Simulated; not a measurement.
# Rb2PbCl6, PBE: a self-consistent calculation at fixed positions

Program: an electronic-structure code (development build), plane waves with its own PAW datasets. The cell is strained, with displaced atoms. It was generated, and needn't be a real material.

## Input

Lengths are in Å, energies in eV and positions fractional. Keys for the starting density, mixing and convergence are left out.

```yaml
crystal:
  lattice:
    - [0.041777, 4.84158, 4.865993]
    - [5.068153, 0.103142, 4.804628]
    - [5.200785, 4.912847, -0.029489]
  atoms:
    - { symbol: Rb, position: [0.287283, 0.248588, 0.229378] }
    - { symbol: Rb, position: [0.757261, 0.762773, 0.749588] }
    - { symbol: Pb, position: [0.993557, 0.002649, 0.007173] }
    - { symbol: Cl, position: [0.725345, 0.231034, 0.269116] }
    - { symbol: Cl, position: [0.237834, 0.741118, 0.239569] }
    - { symbol: Cl, position: [0.230859, 0.770307, 0.785923] }
    - { symbol: Cl, position: [0.727384, 0.279957, 0.762489] }
    - { symbol: Cl, position: [0.238017, 0.246537, 0.734301] }
    - { symbol: Cl, position: [0.731627, 0.791287, 0.23298] }
kpoints:
  mp_grid: { grid: [3, 3, 3], shift: [0.5, 0.5, 0.0] }
magnetization:
  spin_polarized: false
scf:
  occupations: { method: fermi_dirac }
  lower_state_search: "off"
hamiltonian:
  pseudopotentials: { kind: paw }
  xc: pbe
basis:
  ecutwfc: 420
```

## Result

- Free energy: -24927.8419 eV per cell, -2769.7602 eV per atom (its zero depends on the PAW datasets)
- Energy extrapolated to zero smearing: -24927.8419 eV per cell
- Valence electrons: 74
- k-points at the start of the run: 14
- Spin: not polarised

Electrons near each atom are the smooth valence density's integral over a sphere (radii in Å: Rb 1.40, Pb 1.40, Cl 1.28). The spheres may overlap, only waves up to 11 Å⁻¹ are summed, and the values aren't ionic charges.

| Atom | Electrons |
|---|---|
| Rb 1 | 7.47 |
| Rb 2 | 7.45 |
| Pb 3 | 12.43 |
| Cl 4 | 6.25 |
| Cl 5 | 6.32 |
| Cl 6 | 6.33 |
| Cl 7 | 6.26 |
| Cl 8 | 6.28 |
| Cl 9 | 6.33 |

Long-wave Fourier components of the smooth valence density, as the integral over the cell of the density times exp(-iG·r), in electrons:

| h k l | d, Å | Re | Im |
|---|---|---|---|
| 0 0 1 | 5.772 | 13.7 | -0.54 |
| 1 1 1 | 5.730 | 16.6 | -0.09 |
| 1 0 0 | 5.667 | 9.11 | 0.62 |
| 0 1 0 | 5.574 | 13.4 | -0.39 |
| 0 1 1 | 5.111 | 8.81 | -0.10 |
| 1 1 0 | 4.849 | 8.64 | 4.64 |
| 1 0 1 | 4.823 | 8.40 | 1.52 |
| 1 1 2 | 3.571 | 10.4 | 2.07 |
| 1 0 -1 | 3.550 | 9.81 | -2.91 |
| 1 2 1 | 3.486 | 10.1 | -1.33 |
| 1 -1 0 | 3.448 | 9.54 | -1.44 |
| 2 1 1 | 3.432 | 9.49 | -4.10 |
| 0 1 -1 | 3.408 | 9.76 | 2.95 |
| 0 1 2 | 3.095 | 5.52 | -0.55 |

This state isn't known to be the ground state.
